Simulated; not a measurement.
# SnAs, r2SCAN: a self-consistent calculation at fixed positions

Program: an electronic-structure code (development build), plane waves with its own PAW datasets. The cell is a known structure type with other elements put in, at an estimated volume, with no exact symmetry. It was generated, and needn't be a real material.

## Input

Lengths are in Å, energies in eV and positions fractional. Keys for the starting density, mixing and convergence are left out.

```yaml
crystal:
  lattice:
    - [-0.08850681, 2.93095708, 3.07222518]
    - [2.94321319, 0.03906427, 2.9446541]
    - [3.01245699, 2.87262979, -0.03017952]
  atoms:
    - { symbol: Sn, position: [0.986042, 0.980009, 0.993065] }
    - { symbol: As, position: [0.244858, 0.223932, 0.24024] }
kpoints:
  mp_grid: { grid: [5, 5, 5], shift: [0.5, 0.0, 0.5] }
magnetization:
  spin_polarized: false
scf:
  occupations: { method: fermi_dirac }
  lower_state_search: "off"
hamiltonian:
  pseudopotentials: { kind: paw }
  xc: r2scan
basis:
  ecutwfc: 500
```

## Result

- Free energy: -10902.5195 eV per cell, -5451.2598 eV per atom (its zero depends on the PAW datasets)
- Energy extrapolated to zero smearing: -10902.4971 eV per cell
- Valence electrons: 29
- k-points at the start of the run: 63
- Spin: not polarised

Electrons near each atom are the smooth valence density's integral over a sphere (radii in Å: Sn 1.40, As 1.40). The spheres may overlap, only waves up to 11 Å⁻¹ are summed, and the values aren't ionic charges.

| Atom | Electrons |
|---|---|
| Sn 1 | 12.40 |
| As 2 | 14.29 |

Long-wave Fourier components of the smooth valence density, as its integral over the cell times exp(-iG·r), in electrons:

| h k l | d, Å | Re | Im |
|---|---|---|---|
| 1 0 0 | 3.537 | 9.55 | -10.3 |
| 0 0 1 | 3.444 | 9.73 | -10.6 |
| 1 1 1 | 3.405 | 5.92 | 12.8 |
| 0 1 0 | 3.344 | 10.6 | -9.55 |
| 1 1 0 | 3.019 | -1.91 | -0.24 |
| 0 1 1 | 3.019 | -1.79 | -0.89 |
| 1 0 1 | 2.881 | -1.98 | 0.12 |
| 1 0 -1 | 2.193 | 13.8 | 0.03 |
| 2 1 1 | 2.119 | 12.6 | 4.08 |
| 1 -1 0 | 2.090 | 12.9 | -1.18 |
| 1 2 1 | 2.081 | 11.9 | 5.11 |
| 1 1 2 | 2.079 | 12.3 | 3.95 |
| 0 1 -1 | 2.051 | 12.6 | 1.19 |
| 2 1 0 | 1.857 | 2.99 | 7.80 |

This state isn't known to be the ground state.
